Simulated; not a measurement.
# S4LaNaFe2, r2SCAN +U: a self-consistent calculation at fixed positions

Program: an electronic-structure code (development build), plane waves with its own PAW datasets. The cell is a crystal's, with a point defect. It was generated, and needn't be a real material.

## Input

Lengths are in Å, energies in eV and positions fractional. Keys for the starting density, mixing and convergence are left out.

```yaml
crystal:
  lattice:
    - [-0.011977, 0.002936, 5.502395]
    - [6.554617, -0.011539, -0.013862]
    - [3.2733, 5.629765, -2.755184]
  atoms:
    - { symbol: S, position: [0.873834, 0.116764, 0.217595] }
    - { symbol: S, position: [0.628375, 0.929797, 0.769388] }
    - { symbol: S, position: [0.153856, 0.330768, 0.761727] }
    - { symbol: S, position: [0.382181, 0.663638, 0.250884] }
    - { symbol: La, position: [0.269553, 0.726624, 0.577953] }
    - { symbol: Na, position: [0.746167, 0.252196, 0.441798] }
    - { symbol: Fe, position: [0.009456, 0.987474, 0.028298] }
    - { symbol: Fe, position: [0.515659, 0.986869, 0.006046] }
kpoints:
  mp_grid: { grid: [4, 3, 3], shift: [0.5, 0.5, 0.5] }
magnetization:
  spin_polarized: false
scf:
  occupations: { method: fermi_dirac }
  lower_state_search: "off"
hamiltonian:
  pseudopotentials: { kind: paw }
  xc: r2scan
  hubbard:
    projectors: all-electron-ortho-atomic
    sites: [{ species: Fe, l: d, u_eff: 5.98 }]
basis:
  ecutwfc: 500
```

## Result

- Free energy: -20346.6752 eV per cell, -2543.3344 eV per atom (its zero depends on the PAW datasets)
- Energy extrapolated to zero smearing: -20346.6752 eV per cell
- Valence electrons: 76
- k-points at the start of the run: 18
- Spin: not polarised

Electrons near each atom are the smooth valence density's integral over a sphere (radii in Å: S 1.32, La 1.40, Na 1.40, Fe 1.40). The spheres may overlap, only waves up to 11 Å⁻¹ are summed, and the values aren't ionic charges.

| Atom | Electrons |
|---|---|
| S 1 | 5.54 |
| S 2 | 5.58 |
| S 3 | 5.49 |
| S 4 | 5.41 |
| La 5 | 8.30 |
| Na 6 | 8.40 |
| Fe 7 | 15.53 |
| Fe 8 | 15.57 |

Eigenvalues of the Hubbard occupation matrices (for one spin):

- Fe 7 3d: 0.12 0.16 0.98 0.98 0.99
- Fe 8 3d: 0.14 0.15 0.97 0.98 0.99

Long-wave Fourier components of the smooth valence density, as its integral over the cell times exp(-iG·r), in electrons:

| h k l | d, Å | Re | Im |
|---|---|---|---|
| 0 1 0 | 5.675 | 30.2 | 0.72 |
| 0 1 1 | 5.658 | 27.3 | -0.39 |
| 0 0 1 | 5.637 | 15.8 | -2.27 |
| 1 0 0 | 4.947 | -1.72 | 0.85 |
| 1 0 -1 | 4.943 | -5.29 | 2.99 |
| 1 -1 -1 | 4.223 | 12.7 | 1.73 |
| 1 1 0 | 4.205 | 13.6 | 0.88 |
| 1 -1 0 | 3.385 | -11.7 | 14.0 |
| 1 -1 -2 | 3.375 | -9.20 | -6.79 |
| 1 1 -1 | 3.373 | -9.50 | 15.0 |
| 1 1 1 | 3.368 | -12.4 | -14.0 |
| 0 2 1 | 3.277 | 24.2 | 4.01 |
| 0 1 -1 | 3.265 | 27.0 | 6.25 |
| 0 1 2 | 3.255 | 28.4 | -5.05 |

A later search on this cell and these settings reached a state 2.0 meV per atom lower, so the state above isn't the ground state.
